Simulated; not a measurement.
# K2S2Rb2, PBE with spin-orbit coupling: a self-consistent calculation at fixed positions

Program: an electronic-structure code (development build), plane waves with its own PAW datasets. The cell is a known structure type with other elements put in, at an estimated volume, with no exact symmetry. It was generated, and needn't be a real material.

## Input

Lengths are in Å, energies in eV and positions fractional. Keys for the starting density, mixing and convergence are left out.

```yaml
crystal:
  lattice:
    - [4.75289769, 0.01131428, -0.00186328]
    - [0.01131428, 4.83677533, -0.00161106]
    - [-0.00305562, -0.00264289, 8.08225623]
  atoms:
    - { symbol: K, position: [0.958615, 0.024516, 0.001122] }
    - { symbol: K, position: [0.52268, 0.538789, 0.038799] }
    - { symbol: S, position: [0.00088, 0.443726, 0.195313] }
    - { symbol: S, position: [0.556878, 0.949931, 0.826718] }
    - { symbol: Rb, position: [0.987201, 0.588339, 0.663931] }
    - { symbol: Rb, position: [0.542835, 0.044632, 0.352007] }
kpoints:
  mp_grid: { grid: [4, 4, 3], shift: [0.0, 0.0, 0.0] }
magnetization:
  noncollinear: true
  spin_orbit: true
scf:
  occupations: { method: fermi_dirac, width: 0.0705 }
hamiltonian:
  pseudopotentials: { kind: paw_fr }
  xc: pbe
basis:
  ecutwfc: 420
```

## Result

- Free energy: -11418.8322 eV per cell, -1903.1387 eV per atom (its zero depends on the PAW datasets)
- Energy extrapolated to zero smearing: -11418.8322 eV per cell
- Valence electrons: 48
- k-points at the start of the run: 26
- Spin: spinor wavefunctions, with every site's spin moment under 0.01 μB

Electrons near each atom are the smooth valence density's integral over a sphere (radii in Å: K 1.40, S 1.32, Rb 1.40). The spheres may overlap, only waves up to 11 Å⁻¹ are summed, and the values aren't ionic charges.

| Atom | Electrons |
|---|---|
| K 1 | 8.16 |
| K 2 | 8.06 |
| S 3 | 5.38 |
| S 4 | 5.41 |
| Rb 5 | 7.47 |
| Rb 6 | 7.46 |

Long-wave Fourier components of the smooth valence density, as the integral over the cell of the density times exp(-iG·r), in electrons:

| h k l | d, Å | Re | Im |
|---|---|---|---|
| 0 0 1 | 8.082 | 11.8 | -1.87 |
| 0 1 0 | 4.837 | 0.88 | 2.03 |
| 1 0 0 | 4.753 | 0.36 | 6.48 |
| 0 1 -1 | 4.152 | 6.12 | -0.17 |
| 0 1 1 | 4.149 | -6.00 | 0.22 |
| 1 0 -1 | 4.098 | 0.25 | -1.22 |
| 1 0 1 | 4.096 | -0.29 | 5.27 |
| 0 0 2 | 4.041 | 1.96 | -1.85 |
| 1 1 0 | 3.398 | -4.05 | 2.20 |
| 1 -1 0 | 3.382 | -3.63 | 3.11 |
| 1 1 -1 | 3.134 | 13.5 | -2.49 |
| 1 1 1 | 3.131 | 10.6 | -5.63 |
| 1 -1 -1 | 3.120 | 10.8 | 5.42 |
| 1 -1 1 | 3.120 | 14.1 | 4.86 |

This state isn't known to be the ground state.
